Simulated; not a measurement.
# Ce2Pt6, r2SCAN: a self-consistent calculation at fixed positions

Program: an electronic-structure code (development build), plane waves with its own PAW datasets. The cell is strained, with displaced atoms. It was generated, and needn't be a real material.

## Input

Lengths are in Å, energies in eV and positions fractional. Keys for the starting density, mixing and convergence are left out.

```yaml
crystal:
  lattice:
    - [8.957993, 0.102078, -0.035288]
    - [0.051039, 3.988825, -0.018677]
    - [-0.017644, -0.018677, 4.27917]
  atoms:
    - { symbol: Ce, position: [0.007697, 0.977971, 0.002767] }
    - { symbol: Ce, position: [0.49346, 0.998833, 0.009749] }
    - { symbol: Pt, position: [0.99386, 0.484763, 0.506406] }
    - { symbol: Pt, position: [0.499939, 0.49027, 0.503623] }
    - { symbol: Pt, position: [0.243925, 0.028446, 0.503863] }
    - { symbol: Pt, position: [0.749763, 0.985414, 0.499585] }
    - { symbol: Pt, position: [0.247936, 0.517869, 0.015552] }
    - { symbol: Pt, position: [0.750723, 0.519679, 0.986867] }
kpoints:
  mp_grid: { grid: [2, 5, 4], shift: [0.5, 0.5, 0.0] }
magnetization:
  spin_polarized: false
scf:
  occupations: { method: gaussian, width: 0.0138 }
  lower_state_search: standard
hamiltonian:
  pseudopotentials: { kind: paw }
  xc: r2scan
basis:
  ecutwfc: 500
```

## Result

- Free energy: -88407.3100 eV per cell, -11050.9138 eV per atom (its zero depends on the PAW datasets)
- Energy extrapolated to zero smearing: -88407.3098 eV per cell
- Valence electrons: 132
- k-points at the start of the run: 20
- Spin: not polarised

Electrons near each atom are the smooth valence density's integral over a sphere (radii in Å: Ce 1.40, Pt 1.40). The spheres may overlap, only waves up to 11 Å⁻¹ are summed, and the values aren't ionic charges.

| Atom | Electrons |
|---|---|
| Ce 1 | 9.42 |
| Ce 2 | 9.39 |
| Pt 3 | 16.98 |
| Pt 4 | 16.96 |
| Pt 5 | 16.94 |
| Pt 6 | 16.90 |
| Pt 7 | 16.98 |
| Pt 8 | 16.93 |

Long-wave Fourier components of the smooth valence density, as its integral over the cell times exp(-iG·r), in electrons:

| h k l | d, Å | Re | Im |
|---|---|---|---|
| 1 0 0 | 8.956 | 0.91 | -0.28 |
| 2 0 0 | 4.478 | -13.6 | -0.38 |
| 0 0 1 | 4.279 | -13.6 | 0.40 |
| 0 1 0 | 3.988 | -13.5 | 0.90 |
| 1 0 -1 | 3.873 | 1.83 | -1.59 |
| 1 0 1 | 3.849 | -2.26 | -0.54 |
| 1 1 0 | 3.676 | -3.25 | -0.55 |
| 1 -1 0 | 3.611 | 3.67 | -1.12 |
| 2 0 -1 | 3.106 | -12.9 | -0.50 |
| 2 0 1 | 3.082 | -12.9 | 0.02 |
| 2 1 0 | 3.014 | -12.7 | -4.30 |
| 3 0 0 | 2.985 | -1.85 | -0.06 |
| 2 -1 0 | 2.943 | -12.6 | 1.12 |
| 0 1 -1 | 2.930 | -12.5 | 6.38 |

This state isn't known to be the ground state.
